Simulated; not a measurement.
# IrClBrF6, PBE: a self-consistent calculation at fixed positions

Program: an electronic-structure code (development build), plane waves with its own PAW datasets. The cell is a crystal's, with a point defect. It was generated, and needn't be a real material.

## Input

Lengths are in Å, energies in eV and positions fractional. Keys for the starting density, mixing and convergence are left out.

```yaml
crystal:
  lattice:
    - [5.629746, -0.04198, 0.027595]
    - [-2.851228, 4.936948, -0.010872]
    - [0.022141, 0.00271, 4.555301]
  atoms:
    - { symbol: Ir, position: [0.988548, 0.00767, 0.493997] }
    - { symbol: Cl, position: [0.66995, 0.336863, 0.203158] }
    - { symbol: Br, position: [0.318907, 0.668092, 0.789498] }
    - { symbol: F, position: [0.176036, 0.331529, 0.294078] }
    - { symbol: F, position: [0.697493, 0.841288, 0.277648] }
    - { symbol: F, position: [0.169815, 0.868734, 0.289364] }
    - { symbol: F, position: [0.323119, 0.141397, 0.730942] }
    - { symbol: F, position: [0.855801, 0.70408, 0.734515] }
    - { symbol: F, position: [0.848312, 0.158588, 0.701438] }
kpoints:
  mp_grid: { grid: [4, 4, 4], shift: [0.0, 0.0, 0.5] }
magnetization:
  spin_polarized: false
scf:
  occupations: { method: fermi_dirac }
  lower_state_search: "off"
hamiltonian:
  pseudopotentials: { kind: paw }
  xc: pbe
basis:
  ecutwfc: 420
```

## Result

- Free energy: -20637.1739 eV per cell, -2293.0193 eV per atom (its zero depends on the PAW datasets)
- Energy extrapolated to zero smearing: -20636.9879 eV per cell
- Valence electrons: 73
- k-points at the start of the run: 32
- Spin: not polarised

Electrons near each atom are the smooth valence density's integral over a sphere (radii in Å: Ir 1.40, Cl 1.28, Br 1.40, F 0.96). The spheres may overlap, only waves up to 11 Å⁻¹ are summed, and the values aren't ionic charges.

| Atom | Electrons |
|---|---|
| Ir 1 | 17.95 |
| Cl 2 | 5.93 |
| Br 3 | 5.71 |
| F 4 | 6.70 |
| F 5 | 6.79 |
| F 6 | 6.71 |
| F 7 | 6.63 |
| F 8 | 6.69 |
| F 9 | 6.82 |

Long-wave Fourier components of the smooth valence density, as its integral over the cell times exp(-iG·r), in electrons:

| h k l | d, Å | Re | Im |
|---|---|---|---|
| 1 -1 0 | 4.917 | 17.0 | -0.03 |
| 0 1 0 | 4.915 | 18.2 | -0.69 |
| 1 0 0 | 4.854 | 17.1 | 0.41 |
| 0 0 1 | 4.555 | -17.7 | -0.74 |
| 1 -1 1 | 3.355 | -9.94 | -4.34 |
| 0 1 1 | 3.343 | -12.0 | 1.96 |
| 0 1 -1 | 3.339 | -14.8 | 0.37 |
| 1 0 1 | 3.337 | -15.4 | 0.86 |
| 1 -1 -1 | 3.328 | -15.1 | -1.34 |
| 1 0 -1 | 3.307 | -11.3 | -0.90 |
| 1 -2 0 | 2.851 | 4.92 | -2.34 |
| 2 -1 0 | 2.814 | 4.47 | 3.37 |
| 1 1 0 | 2.814 | 4.64 | 1.07 |
| 2 -2 0 | 2.458 | -9.01 | 2.74 |

This state isn't known to be the ground state.
